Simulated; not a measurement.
# Cu3SbSe4, PBE: a self-consistent calculation at fixed positions

Program: an electronic-structure code (development build), plane waves with its own PAW datasets. The cell is strained, with displaced atoms. It was generated, and needn't be a real material.

## Input

Lengths are in Å, energies in eV and positions fractional. Keys for the starting density, mixing and convergence are left out.

```yaml
crystal:
  lattice:
    - [0.105893, 5.842961, 0.177107]
    - [5.682556, 0.105893, 0.064781]
    - [2.829683, 2.797974, -5.461887]
  atoms:
    - { symbol: Cu, position: [0.516973, 0.515861, 0.998216], spin: 1, spin_axis: [0.51668, 0.13136, 0.84604] }
    - { symbol: Sb, position: [0.002315, 0.979784, 0.002405] }
    - { symbol: Se, position: [0.602093, 0.610649, 0.259683] }
    - { symbol: Se, position: [0.407026, 0.884061, 0.717568] }
    - { symbol: Se, position: [0.135042, 0.141311, 0.247863] }
    - { symbol: Se, position: [0.874573, 0.369017, 0.730762] }
    - { symbol: Cu, position: [0.739833, 0.23742, 0.483198], spin: 1, spin_axis: [0.94206, 0.3203, -0.0996] }
    - { symbol: Cu, position: [0.254772, 0.784524, 0.48876], spin: 1, spin_axis: [-0.95744, 0.09728, 0.27175] }
kpoints:
  mp_grid: { grid: [4, 4, 3], shift: [0.0, 0.0, 0.0] }
magnetization:
  noncollinear: true
  spin_orbit: false
scf:
  occupations: { method: fermi_dirac, width: 0.0459 }
hamiltonian:
  pseudopotentials: { kind: paw }
  xc: pbe
basis:
  ecutwfc: 420
```

## Result

- Free energy: -48237.3622 eV per cell, -6029.6703 eV per atom (its zero depends on the PAW datasets)
- Energy extrapolated to zero smearing: -48237.3548 eV per cell
- Valence electrons: 136
- k-points at the start of the run: 48
- Spin: spinor wavefunctions, with every site's spin moment under 0.01 μB

Electrons near each atom are the smooth valence density's integral over a sphere (radii in Å: Cu 1.40, Sb 1.40, Se 1.40). The spheres may overlap, only waves up to 11 Å⁻¹ are summed, and the values aren't ionic charges.

| Atom | Electrons |
|---|---|
| Cu 1 | 18.56 |
| Sb 2 | 13.11 |
| Se 3 | 15.15 |
| Se 4 | 15.15 |
| Se 5 | 15.12 |
| Se 6 | 15.05 |
| Cu 7 | 18.67 |
| Cu 8 | 18.60 |

Long-wave Fourier components of the smooth valence density, as its integral over the cell times exp(-iG·r), in electrons:

| h k l | d, Å | Re | Im |
|---|---|---|---|
| 0 0 1 | 5.574 | -10.1 | -3.39 |
| 1 0 0 | 5.302 | -10.4 | 1.72 |
| 0 1 0 | 5.104 | -1.11 | 0.05 |
| 1 0 1 | 5.042 | -5.33 | 1.55 |
| 0 1 1 | 5.017 | -11.8 | 4.02 |
| 1 1 1 | 4.143 | -4.99 | -2.18 |
| 1 -1 0 | 3.998 | -5.31 | -0.94 |
| 1 1 0 | 3.423 | 53.1 | -49.8 |
| 1 -1 -1 | 3.291 | 58.7 | 43.6 |
| 1 1 2 | 3.235 | 48.5 | 46.4 |
| 1 0 -1 | 3.225 | 0.38 | 1.25 |
| 1 -1 1 | 3.208 | 55.6 | -41.4 |
| 0 1 -1 | 3.140 | -9.15 | 0.37 |
| 0 1 2 | 3.079 | 0.59 | 2.56 |

This state isn't known to be the ground state.
